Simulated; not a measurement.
# Cr2F4, r2SCAN50: a self-consistent calculation at fixed positions

Program: an electronic-structure code (development build), plane waves with its own PAW datasets. The cell is strained, with displaced atoms. It was generated, and needn't be a real material.

## Input

Lengths are in Å, energies in eV and positions fractional. Keys for the starting density, mixing and convergence are left out.

```yaml
crystal:
  lattice:
    - [4.662953, -0.030773, 0.01058]
    - [-0.030682, 4.643857, -0.017281]
    - [-0.383204, -0.010175, 3.396179]
  atoms:
    - { symbol: Cr, position: [0.030677, 0.030025, 0.046285], spin: 3.0 }
    - { symbol: Cr, position: [0.509982, 0.537602, 0.508934], spin: -3.0 }
    - { symbol: F, position: [0.302361, 0.267479, 0.059957], spin: 0.0 }
    - { symbol: F, position: [0.202489, 0.811118, 0.491477], spin: 0.0 }
    - { symbol: F, position: [0.714084, 0.723717, 0.997447], spin: 0.0 }
    - { symbol: F, position: [0.787095, 0.203213, 0.54192], spin: 0.0 }
kpoints:
  mp_grid: { grid: [4, 4, 5], shift: [0, 0, 0] }
magnetization:
  spin_polarized: true
scf:
  occupations: { method: fermi_dirac }
hamiltonian:
  pseudopotentials: { kind: paw }
  xc: r2scan50
basis:
  ecutwfc: 500
```

## Result

- Free energy: -10002.1856 eV per cell, -1667.0309 eV per atom (its zero depends on the PAW datasets)
- Energy extrapolated to zero smearing: -10002.1856 eV per cell
- Valence electrons: 56
- k-points at the start of the run: 42
- Spin: collinear
- Total spin moment of the cell: about 0.0 μB

Electrons near each atom are the smooth valence density's integral over a sphere (radii in Å: Cr 1.40, F 0.96). The spheres may overlap, only waves up to 11 Å⁻¹ are summed, and the values aren't ionic charges. The spin moments are the program's own, from other spheres that don't overlap.

| Atom | Electrons | Spin moment, μB |
|---|---|---|
| Cr 1 | 14.18 | 2.75 |
| Cr 2 | 13.24 | -3.13 |
| F 3 | 6.94 | 0.02 |
| F 4 | 6.86 | 0.02 |
| F 5 | 6.83 | -0.03 |
| F 6 | 6.82 | 0.02 |

Long-wave Fourier components of the smooth valence density, as its integral over the cell times exp(-iG·r), in electrons:

| h k l | d, Å | Re | Im |
|---|---|---|---|
| 0 1 0 | 4.644 | 2.70 | 0.27 |
| 1 0 0 | 4.634 | -0.29 | -1.14 |
| 0 0 1 | 3.397 | -0.57 | -3.16 |
| 1 -1 0 | 3.303 | 21.5 | 0.01 |
| 1 1 0 | 3.258 | 19.4 | -6.44 |
| 1 0 -1 | 2.896 | 16.2 | 0.57 |
| 0 1 -1 | 2.751 | 13.2 | -0.84 |
| 0 1 1 | 2.732 | 11.0 | -5.83 |
| 1 0 1 | 2.607 | 7.42 | -3.67 |
| 1 -1 -1 | 2.460 | 18.2 | 3.01 |
| 1 1 -1 | 2.454 | -18.6 | -1.18 |
| 0 2 0 | 2.322 | -1.94 | -6.32 |
| 2 0 0 | 2.317 | -0.85 | -3.66 |
| 1 -1 1 | 2.286 | 14.9 | -5.60 |

This state isn't known to be the ground state. A hybrid can settle in a wrong state on a partly filled d or f shell, so these values are doubtful.
